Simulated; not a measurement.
# N2Ti2I2F, PBE: a self-consistent calculation at fixed positions

Program: an electronic-structure code (development build), plane waves with its own PAW datasets. The cell is a crystal's, with a point defect. It was generated, and needn't be a real material.

## Input

Lengths are in Å, energies in eV and positions fractional. Keys for the starting density, mixing and convergence are left out.

```yaml
crystal:
  lattice:
    - [4.047782, 0.002928, -0.000304]
    - [0.002611, 3.607869, 0.001393]
    - [-0.00069, 0.003549, 9.200538]
  atoms:
    - { symbol: "N", position: [0.98695, 0.051244, 0.982019] }
    - { symbol: "N", position: [0.484288, 0.505865, 0.028199] }
    - { symbol: Ti, position: [0.960289, 0.505971, 0.059451] }
    - { symbol: Ti, position: [0.48479, 0.968236, 0.914448] }
    - { symbol: I, position: [0.016571, 0.977173, 0.304341] }
    - { symbol: I, position: [0.478577, 0.450808, 0.700849] }
    - { symbol: F, position: [0.510743, 0.425522, 0.373093] }
kpoints:
  mp_grid: { grid: [5, 5, 2], shift: [0.0, 0.5, 0.0] }
magnetization:
  spin_polarized: false
scf:
  occupations: { method: fermi_dirac }
  lower_state_search: "off"
hamiltonian:
  pseudopotentials: { kind: paw }
  xc: pbe
basis:
  ecutwfc: 420
```

## Result

- Free energy: -21605.0419 eV per cell, -3086.4346 eV per atom (its zero depends on the PAW datasets)
- Energy extrapolated to zero smearing: -21604.9814 eV per cell
- Valence electrons: 75
- k-points at the start of the run: 26
- Spin: not polarised

Electrons near each atom are the smooth valence density's integral over a sphere (radii in Å: N 1.02, Ti 1.40, I 1.40, F 0.96). The spheres may overlap, only waves up to 11 Å⁻¹ are summed, and the values aren't ionic charges.

| Atom | Electrons |
|---|---|
| N 1 | 5.01 |
| N 2 | 4.93 |
| Ti 3 | 11.75 |
| Ti 4 | 11.30 |
| I 5 | 14.94 |
| I 6 | 15.17 |
| F 7 | 6.56 |

Long-wave Fourier components of the smooth valence density, as its integral over the cell times exp(-iG·r), in electrons:

| h k l | d, Å | Re | Im |
|---|---|---|---|
| 0 0 1 | 9.200 | 14.5 | -3.42 |
| 0 0 2 | 4.600 | -1.76 | 8.37 |
| 1 0 0 | 4.048 | -6.42 | -1.26 |
| 1 0 -1 | 3.705 | 2.57 | 25.8 |
| 1 0 1 | 3.705 | 5.98 | -22.2 |
| 0 1 0 | 3.608 | -5.37 | -3.74 |
| 0 1 1 | 3.360 | 4.68 | -5.90 |
| 0 1 -1 | 3.358 | -0.01 | 11.6 |
| 0 0 3 | 3.067 | 30.2 | -4.57 |
| 1 0 -2 | 3.039 | 1.27 | 5.51 |
| 1 0 2 | 3.039 | 3.59 | 0.34 |
| 0 1 2 | 2.840 | -2.46 | 20.3 |
| 0 1 -2 | 2.838 | -0.75 | -17.6 |
| 1 1 0 | 2.695 | 15.6 | 2.39 |

This state isn't known to be the ground state.
